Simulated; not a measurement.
# I6PdRb2, HSE06: a self-consistent calculation at fixed positions

Program: an electronic-structure code (development build), plane waves with its own PAW datasets. The cell is strained, with displaced atoms. It was generated, and needn't be a real material.

## Input

Lengths are in Å, energies in eV and positions fractional. Keys for the starting density, mixing and convergence are left out.

```yaml
crystal:
  lattice:
    - [0.068559, 5.739632, 5.598205]
    - [5.525338, 0.106359, 5.560406]
    - [5.61042, 5.786915, 0.021277]
  atoms:
    - { symbol: I, position: [0.771371, 0.255913, 0.229816] }
    - { symbol: I, position: [0.253073, 0.75506, 0.272183] }
    - { symbol: I, position: [0.215748, 0.755954, 0.805009] }
    - { symbol: I, position: [0.740371, 0.203247, 0.779896] }
    - { symbol: I, position: [0.263204, 0.232108, 0.778811] }
    - { symbol: I, position: [0.747192, 0.741843, 0.257364] }
    - { symbol: Pd, position: [0.009175, 0.987559, 0.957281] }
    - { symbol: Rb, position: [0.257006, 0.196104, 0.280301] }
    - { symbol: Rb, position: [0.779233, 0.737138, 0.702025] }
kpoints:
  mp_grid: { grid: [2, 2, 2], shift: [0, 0, 0] }
magnetization:
  spin_polarized: false
scf:
  occupations: { method: fermi_dirac, width: 0.1251 }
hamiltonian:
  pseudopotentials: { kind: paw }
  xc: hse06
basis:
  ecutwfc: 420
```

## Result

The hybrid ran on the mesh above. Its free energy and density were then corrected to a 3×3×3 mesh, by adding the change that a PBE run showed between the two meshes.

- Free energy: -58624.5264 eV per cell, -6513.8363 eV per atom (its zero depends on the PAW datasets)
- Valence electrons: 138
- k-points at the start of the run: 8
- Spin: not polarised

Electrons near each atom are the smooth valence density's integral over a sphere (radii in Å: I 1.40, Pd 1.40, Rb 1.40). The spheres may overlap, only waves up to 11 Å⁻¹ are summed, and the values aren't ionic charges.

| Atom | Electrons |
|---|---|
| I 1 | 15.05 |
| I 2 | 15.04 |
| I 3 | 15.46 |
| I 4 | 15.08 |
| I 5 | 15.04 |
| I 6 | 15.04 |
| Pd 7 | 17.60 |
| Rb 8 | 7.44 |
| Rb 9 | 7.44 |

Long-wave Fourier components of the smooth valence density, as its integral over the cell times exp(-iG·r), in electrons:

| h k l | d, Å | Re | Im |
|---|---|---|---|
| 1 1 1 | 6.543 | 10.1 | 4.56 |
| 0 0 1 | 6.511 | 21.7 | 2.80 |
| 1 0 0 | 6.439 | 19.7 | -0.81 |
| 0 1 0 | 6.382 | 23.6 | 2.36 |
| 1 0 1 | 5.708 | 30.3 | 2.07 |
| 1 1 0 | 5.568 | 29.6 | 1.95 |
| 0 1 1 | 5.532 | 30.9 | 3.98 |
| 1 1 2 | 4.028 | -1.23 | 14.7 |
| 2 1 1 | 4.007 | 0.21 | 4.23 |
| 0 1 -1 | 3.965 | 0.11 | -11.2 |
| 1 0 -1 | 3.931 | 0.41 | -7.06 |
| 1 -1 0 | 3.919 | -0.36 | -7.33 |
| 1 2 1 | 3.918 | -3.01 | 14.6 |
| 2 1 2 | 3.460 | 11.7 | 5.68 |

This state isn't known to be the ground state.
